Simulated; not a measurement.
# BaMg4Si3, PBE: a self-consistent calculation at fixed positions

Program: an electronic-structure code (development build), plane waves with its own PAW datasets. The cell is strained, with displaced atoms. It was generated, and needn't be a real material.

## Input

Lengths are in Å, energies in eV and positions fractional. Keys for the starting density, mixing and convergence are left out.

```yaml
crystal:
  lattice:
    - [4.571714, 0.017468, 0.022871]
    - [0.017468, 4.551333, 0.023231]
    - [0.042726, 0.043398, 8.525169]
  atoms:
    - { symbol: Ba, position: [0.929475, 0.963328, 0.983737] }
    - { symbol: Mg, position: [0.975374, 0.506552, 0.311737] }
    - { symbol: Mg, position: [0.496119, 0.029351, 0.294624] }
    - { symbol: Mg, position: [0.979387, 0.506955, 0.68697] }
    - { symbol: Mg, position: [0.489407, 0.031331, 0.701761] }
    - { symbol: Si, position: [0.015601, 0.05282, 0.521977] }
    - { symbol: Si, position: [0.528185, 0.512048, 0.152134] }
    - { symbol: Si, position: [0.519432, 0.492198, 0.863372] }
kpoints:
  mp_grid: { grid: [4, 4, 2], shift: [0.5, 0.0, 0.5] }
magnetization:
  spin_polarized: false
scf:
  occupations: { method: fermi_dirac }
  lower_state_search: "off"
hamiltonian:
  pseudopotentials: { kind: paw }
  xc: pbe
basis:
  ecutwfc: 420
```

## Result

- Free energy: -15553.3053 eV per cell, -1944.1632 eV per atom (its zero depends on the PAW datasets)
- Energy extrapolated to zero smearing: -15553.2950 eV per cell
- Valence electrons: 62
- k-points at the start of the run: 16
- Spin: not polarised

Electrons near each atom are the smooth valence density's integral over a sphere (radii in Å: Ba 1.40, Mg 1.40, Si 1.40). The spheres may overlap, only waves up to 11 Å⁻¹ are summed, and the values aren't ionic charges.

| Atom | Electrons |
|---|---|
| Ba 1 | 7.49 |
| Mg 2 | 9.01 |
| Mg 3 | 9.00 |
| Mg 4 | 9.08 |
| Mg 5 | 9.07 |
| Si 6 | 3.27 |
| Si 7 | 3.43 |
| Si 8 | 3.40 |

Long-wave Fourier components of the smooth valence density, as the integral over the cell of the density times exp(-iG·r), in electrons:

| h k l | d, Å | Re | Im |
|---|---|---|---|
| 0 0 1 | 8.524 | -3.26 | 1.08 |
| 1 0 0 | 4.571 | 2.91 | 4.70 |
| 0 1 0 | 4.551 | 3.01 | -1.84 |
| 0 0 2 | 4.262 | -18.6 | 0.24 |
| 1 0 1 | 4.045 | -0.89 | 3.21 |
| 0 1 1 | 4.032 | 2.43 | 3.46 |
| 1 0 -1 | 4.012 | -1.71 | 1.25 |
| 0 1 -1 | 3.998 | 1.93 | 1.62 |
| 1 1 0 | 3.238 | -22.2 | 2.02 |
| 1 -1 0 | 3.213 | -20.9 | -5.35 |
| 1 0 2 | 3.133 | 6.51 | 0.78 |
| 0 1 2 | 3.127 | 3.53 | 2.42 |
| 1 0 -2 | 3.102 | 7.55 | -0.05 |
| 0 1 -2 | 3.095 | 3.84 | 2.10 |

This state isn't known to be the ground state.
